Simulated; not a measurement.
# NH, PBE: a self-consistent calculation at fixed positions

Program: an electronic-structure code (development build), plane waves with its own PAW datasets. The system is an isolated atom, molecule or cluster in a periodic box.

## Input

Lengths are in Å, energies in eV and positions fractional. Keys for the starting density, mixing and convergence are left out.

```yaml
crystal:
  lattice:
    - [9.407405, 0.0, 0.0]
    - [0.0, 9.407405, 0.0]
    - [0.0, 0.0, 9.407405]
  atoms:
    - { symbol: "N", position: [0.5, 0.5, 0.446048208], spin: 2.0 }
    - { symbol: H, position: [0.5, 0.5, 0.553951792], spin: 0.0 }
kpoints:
  mp_grid: { grid: [1, 1, 1], shift: [0.0, 0.0, 0.0] }
magnetization:
  spin_polarized: true
scf:
  occupations: { method: gaussian, width: 0.0521 }
hamiltonian:
  pseudopotentials: { kind: paw }
  xc: pbe
basis:
  ecutwfc: 420
```

## Result

- Free energy: -396.1518 eV per cell, -198.0759 eV per atom (its zero depends on the PAW datasets)
- Energy extrapolated to zero smearing: -396.1518 eV per cell
- Valence electrons: 6
- k-points at the start of the run: 1
- Spin: collinear
- Total spin moment of the cell: about 2.0 μB

Electrons near each atom are the smooth valence density's integral over a sphere (radii in Å: N 1.02, H 0.66). The spheres may overlap, only waves up to 11 Å⁻¹ are summed, and the values aren't ionic charges. The spin moments are the program's own, from other spheres that don't overlap.

| Atom | Electrons | Spin moment, μB |
|---|---|---|
| N 1 | 4.50 | 0.48 |
| H 2 | 0.98 | -0.01 |

Long-wave Fourier components of the smooth valence density, as its integral over the cell times exp(-iG·r), in electrons:

| h k l | d, Å | Re | Im |
|---|---|---|---|
| 0 0 1 | 9.407 | -5.36 | -1.45 |
| 0 1 0 | 9.407 | -5.71 | 0.00 |
| 1 0 0 | 9.407 | -5.71 | 0.00 |
| 0 1 1 | 6.652 | 5.11 | 1.37 |
| 0 1 -1 | 6.652 | 5.11 | -1.37 |
| 1 0 1 | 6.652 | 5.11 | 1.37 |
| 1 0 -1 | 6.652 | 5.11 | -1.37 |
| 1 1 0 | 6.652 | 5.45 | 0.00 |
| 1 -1 0 | 6.652 | 5.45 | 0.00 |
| 1 1 1 | 5.431 | -4.88 | -1.30 |
| 1 1 -1 | 5.431 | -4.88 | 1.30 |
| 1 -1 1 | 5.431 | -4.88 | -1.30 |
| 1 -1 -1 | 5.431 | -4.88 | 1.30 |
| 0 0 2 | 4.704 | 3.78 | 2.30 |

This state isn't known to be the ground state.
